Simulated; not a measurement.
# NiS4Cu2Ge, r2SCAN +U: a self-consistent calculation at fixed positions

Program: an electronic-structure code (development build), plane waves with its own PAW datasets. The cell is a known structure type with other elements put in, then strained and with its atoms displaced. It was generated, and needn't be a real material.

## Input

Lengths are in Å, energies in eV and positions fractional. Keys for the starting density, mixing and convergence are left out.

```yaml
crystal:
  lattice:
    - [-0.000603, 5.434052, 0.048599]
    - [5.483313, -0.000603, -0.08115]
    - [2.821581, 2.668678, -5.267455]
  atoms:
    - { symbol: Ni, position: [0.993888, 0.001262, 0.000935] }
    - { symbol: S, position: [0.394831, 0.397885, 0.722918] }
    - { symbol: S, position: [0.602425, 0.117247, 0.257467] }
    - { symbol: S, position: [0.874685, 0.871693, 0.735745] }
    - { symbol: S, position: [0.113473, 0.619875, 0.25801] }
    - { symbol: Cu, position: [0.746375, 0.243459, 0.502184] }
    - { symbol: Cu, position: [0.248193, 0.747234, 0.504851] }
    - { symbol: Ge, position: [0.506663, 0.500966, 0.987577] }
kpoints:
  mp_grid: { grid: [4, 4, 4], shift: [0.0, 0.5, 0.0] }
magnetization:
  spin_polarized: true
scf:
  occupations: { method: fermi_dirac }
hamiltonian:
  pseudopotentials: { kind: paw }
  xc: r2scan
  hubbard:
    projectors: all-electron-ortho-atomic
    sites: [{ species: Ni, l: d, u_eff: 5.12 }]
basis:
  ecutwfc: 500
```

## Result

- Free energy: -27035.7502 eV per cell, -3379.4688 eV per atom (its zero depends on the PAW datasets)
- Energy extrapolated to zero smearing: -27035.7465 eV per cell
- Valence electrons: 94
- k-points at the start of the run: 32
- Spin: collinear
- Total spin moment of the cell: about 2.0 μB

Electrons near each atom are the smooth valence density's integral over a sphere (radii in Å: Ni 1.38, S 1.32, Cu 1.40, Ge 1.40). The spheres may overlap, only waves up to 11 Å⁻¹ are summed, and the values aren't ionic charges. The spin moments are the program's own, from other spheres that don't overlap.

| Atom | Electrons | Spin moment, μB |
|---|---|---|
| Ni 1 | 17.14 | 1.70 |
| S 2 | 5.47 | 0.02 |
| S 3 | 5.45 | 0.01 |
| S 4 | 5.46 | 0.03 |
| S 5 | 5.39 | 0.03 |
| Cu 6 | 18.77 | 0.03 |
| Cu 7 | 18.89 | 0.03 |
| Ge 8 | 13.02 | 0.00 |

Eigenvalues of the Hubbard occupation matrices (spin up; spin down):

- Ni 1 3d: 0.99 1.00 1.00 1.00 1.00; 0.10 0.18 0.99 0.99 1.00

Long-wave Fourier components of the smooth valence density, as its integral over the cell times exp(-iG·r), in electrons:

| h k l | d, Å | Re | Im |
|---|---|---|---|
| 0 0 1 | 5.249 | -8.07 | 1.51 |
| 0 1 1 | 4.920 | 3.24 | -1.37 |
| 1 0 0 | 4.861 | 3.33 | 1.25 |
| 0 1 0 | 4.800 | 4.04 | 0.57 |
| 1 0 1 | 4.790 | 4.18 | 0.12 |
| 1 1 1 | 3.859 | -6.54 | 0.60 |
| 1 -1 0 | 3.858 | -6.59 | 0.16 |
| 1 -1 -1 | 3.161 | 53.2 | -11.5 |
| 1 1 2 | 3.122 | 54.0 | -9.76 |
| 1 1 0 | 3.097 | 52.7 | 12.2 |
| 1 -1 1 | 3.060 | 51.7 | 10.7 |
| 0 1 2 | 2.990 | 4.82 | -1.72 |
| 1 0 -1 | 2.966 | 4.45 | 1.89 |
| 1 0 2 | 2.918 | 3.40 | -0.51 |

This state isn't known to be the ground state.
